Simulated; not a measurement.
# Sr2H2I2, HSE06: a self-consistent calculation at fixed positions

Program: an electronic-structure code (development build), plane waves with its own PAW datasets. The cell is a known structure type with other elements put in, then strained and with its atoms displaced. It was generated, and needn't be a real material.

## Input

Lengths are in Å, energies in eV and positions fractional. Keys for the starting density, mixing and convergence are left out.

```yaml
crystal:
  lattice:
    - [4.083154, -0.074545, 0.054975]
    - [-0.074545, 4.073132, 0.011242]
    - [0.12074, 0.02469, 9.126485]
  atoms:
    - { symbol: Sr, position: [0.009997, 0.493734, 0.171696] }
    - { symbol: Sr, position: [0.500515, 0.988433, 0.841556] }
    - { symbol: H, position: [0.003581, 0.009439, 0.004554] }
    - { symbol: H, position: [0.50316, 0.502067, 0.001428] }
    - { symbol: I, position: [0.009733, 0.491706, 0.677589] }
    - { symbol: I, position: [0.481932, 0.996803, 0.321467] }
kpoints:
  mp_grid: { grid: [3, 3, 1], shift: [0, 0, 0] }
magnetization:
  spin_polarized: false
scf:
  occupations: { method: fermi_dirac }
hamiltonian:
  pseudopotentials: { kind: paw }
  xc: hse06
basis:
  ecutwfc: 420
```

## Result

The hybrid ran on the mesh above. Its free energy and density were then corrected to a 5×5×2 mesh, by adding the change that a PBE run showed between the two meshes.

- Free energy: -22167.7810 eV per cell, -3694.6302 eV per atom (its zero depends on the PAW datasets)
- Valence electrons: 56
- k-points at the start of the run: 5
- Spin: not polarised

Electrons near each atom are the smooth valence density's integral over a sphere (radii in Å: Sr 1.40, H 0.66, I 1.40). The spheres may overlap, only waves up to 11 Å⁻¹ are summed, and the values aren't ionic charges.

| Atom | Electrons |
|---|---|
| Sr 1 | 8.04 |
| Sr 2 | 8.02 |
| H 3 | 0.65 |
| H 4 | 0.65 |
| I 5 | 15.20 |
| I 6 | 15.22 |

Long-wave Fourier components of the smooth valence density, as its integral over the cell times exp(-iG·r), in electrons:

| h k l | d, Å | Re | Im |
|---|---|---|---|
| 0 0 1 | 9.124 | -2.81 | -0.45 |
| 0 0 2 | 4.562 | -21.0 | 0.35 |
| 1 0 0 | 4.080 | 0.05 | -2.58 |
| 0 1 0 | 4.071 | 0.00 | -0.24 |
| 1 0 1 | 3.762 | -1.42 | 12.3 |
| 0 1 1 | 3.726 | 0.69 | -11.4 |
| 0 1 -1 | 3.709 | 0.23 | 11.9 |
| 1 0 -1 | 3.688 | 0.40 | -10.8 |
| 1 0 2 | 3.083 | -0.47 | -23.3 |
| 0 1 2 | 3.047 | -0.47 | 24.4 |
| 0 0 3 | 3.041 | 12.2 | 1.27 |
| 0 1 -2 | 3.028 | 1.63 | -24.1 |
| 1 0 -2 | 3.001 | -0.76 | 25.3 |
| 1 -1 0 | 2.936 | -27.1 | 1.02 |

This state isn't known to be the ground state.
